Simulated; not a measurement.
# CoO3Ba, RPBE with spin-orbit coupling: a self-consistent calculation at fixed positions

Program: an electronic-structure code (development build), plane waves with its own PAW datasets. The cell is a known structure type with other elements put in, at an estimated volume. It was generated, and needn't be a real material.

## Input

Lengths are in Å, energies in eV and positions fractional. Keys for the starting density, mixing and convergence are left out.

```yaml
crystal:
  lattice:
    - [3.90498441, 0.0, 0.0]
    - [0.0, 3.90498441, 0.0]
    - [0.0, 0.0, 3.93775818]
  atoms:
    - { symbol: Co, position: [0.5, 0.5, 0.51], spin: 3, spin_axis: [1.0, 0.0, 0.0] }
    - { symbol: O, position: [0.5, 0.0, 0.479] }
    - { symbol: O, position: [0.0, 0.5, 0.479] }
    - { symbol: O, position: [0.5, 0.5, 0.978] }
    - { symbol: Ba, position: [0.0, 0.0, 0.0] }
kpoints:
  mp_grid: { grid: [5, 5, 5], shift: [0.5, 0.5, 0.0] }
magnetization:
  noncollinear: true
  spin_orbit: true
scf:
  occupations: { method: fermi_dirac }
hamiltonian:
  pseudopotentials: { kind: paw_fr }
  xc: rpbe
basis:
  ecutwfc: 420
```

## Result

- Free energy: -12803.2130 eV per cell, -2560.6426 eV per atom (its zero depends on the PAW datasets)
- Energy extrapolated to zero smearing: -12803.1576 eV per cell
- Valence electrons: 45
- k-points at the start of the run: 45
- Spin: spinor wavefunctions
- Total spin moment of the cell: about (2.7, 0.0, 0.0) μB

Electrons near each atom are the smooth valence density's integral over a sphere (radii in Å: Co 1.39, O 0.95, Ba 1.40). The spheres may overlap, only waves up to 11 Å⁻¹ are summed, and the values aren't ionic charges. The spin moments are the program's own, under a smooth weight round each atom that overlaps its neighbours', so an atom can show some of a neighbour's spin and they needn't add up to the total.

| Atom | Electrons | Spin moment (x, y, z), μB |
|---|---|---|
| Co 1 | 17.35 | 1.92, 0.00, 0.00 |
| O 2 | 5.63 | 0.36, 0.00, 0.00 |
| O 3 | 5.63 | 0.36, 0.00, 0.00 |
| O 4 | 5.64 | 0.36, 0.00, 0.00 |
| Ba 5 | 7.48 | 0.02, 0.00, 0.00 |

Long-wave Fourier components of the smooth valence density, as the integral over the cell of the density times exp(-iG·r), in electrons:

| h k l | d, Å | Re | Im |
|---|---|---|---|
| 0 0 1 | 3.938 | -13.6 | 0.24 |
| 0 1 0 | 3.905 | -13.7 | 0.00 |
| 1 0 0 | 3.905 | -13.7 | 0.00 |
| 0 1 1 | 2.773 | 10.6 | -1.35 |
| 0 1 -1 | 2.773 | 10.6 | 1.35 |
| 1 0 1 | 2.773 | 10.6 | -1.35 |
| 1 0 -1 | 2.773 | 10.6 | 1.35 |
| 1 1 0 | 2.761 | 10.5 | 0.00 |
| 1 -1 0 | 2.761 | 10.5 | 0.00 |
| 1 1 1 | 2.261 | 1.67 | 2.09 |
| 1 1 -1 | 2.261 | 1.67 | -2.09 |
| 1 -1 1 | 2.261 | 1.67 | 2.09 |
| 1 -1 -1 | 2.261 | 1.67 | -2.09 |
| 0 0 2 | 1.969 | 18.6 | 1.15 |

This state isn't known to be the ground state.
